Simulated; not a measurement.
# P2Na2H2, PBEsol: a self-consistent calculation at fixed positions

Program: an electronic-structure code (development build), plane waves with its own PAW datasets. The cell is a known structure type with other elements put in, at an estimated volume. It was generated, and needn't be a real material.

## Input

Lengths are in Å, energies in eV and positions fractional. Keys for the starting density, mixing and convergence are left out.

```yaml
crystal:
  lattice:
    - [3.752728, 0.0, 0.0]
    - [0.0, 3.746171, 0.0]
    - [1.503222, 0.0, 6.237997]
  atoms:
    - { symbol: P, position: [0.937, 0.25, 0.227] }
    - { symbol: P, position: [0.063, 0.75, 0.773] }
    - { symbol: Na, position: [0.491, 0.25, 0.829] }
    - { symbol: Na, position: [0.509, 0.75, 0.171] }
    - { symbol: H, position: [0.668, 0.25, 0.386] }
    - { symbol: H, position: [0.332, 0.75, 0.614] }
kpoints:
  mp_grid: { grid: [5, 5, 3], shift: [0.5, 0.5, 0.5] }
magnetization:
  spin_polarized: false
scf:
  occupations: { method: fermi_dirac, width: 0.0706 }
  lower_state_search: "off"
hamiltonian:
  pseudopotentials: { kind: paw }
  xc: pbesol
total_charge: 1
basis:
  ecutwfc: 420
```

## Result

- Free energy: -4464.4797 eV per cell, -744.0800 eV per atom (its zero depends on the PAW datasets)
- Energy extrapolated to zero smearing: -4464.4499 eV per cell
- Valence electrons: 29
- k-points at the start of the run: 24
- Spin: not polarised

Electrons near each atom are the smooth valence density's integral over a sphere (radii in Å: P 1.39, Na 1.40, H 0.66). The spheres may overlap, only waves up to 11 Å⁻¹ are summed, and the values aren't ionic charges.

| Atom | Electrons |
|---|---|
| P 1 | 4.46 |
| P 2 | 4.46 |
| Na 3 | 8.45 |
| Na 4 | 8.45 |
| H 5 | 0.85 |
| H 6 | 0.85 |

Long-wave Fourier components of the smooth valence density, as its integral over the cell times exp(-iG·r), in electrons:

| h k l | d, Å | Re | Im |
|---|---|---|---|
| 0 0 1 | 6.238 | 7.58 | 0.00 |
| 1 0 0 | 3.648 | -10.4 | 0.00 |
| 1 0 1 | 3.530 | -2.23 | 0.00 |
| 0 1 1 | 3.212 | 7.19 | 0.00 |
| 0 1 -1 | 3.212 | -7.19 | 0.00 |
| 0 0 2 | 3.119 | -10.8 | 0.00 |
| 1 0 -1 | 2.870 | -7.80 | 0.00 |
| 1 0 2 | 2.704 | 4.44 | 0.00 |
| 1 1 0 | 2.614 | 1.29 | 0.00 |
| 1 -1 0 | 2.614 | -1.29 | 0.00 |
| 1 1 1 | 2.569 | -13.5 | 0.00 |
| 1 -1 1 | 2.569 | 13.5 | 0.00 |
| 0 1 2 | 2.397 | 10.6 | 0.00 |
| 0 1 -2 | 2.397 | -10.6 | 0.00 |

This state isn't known to be the ground state.
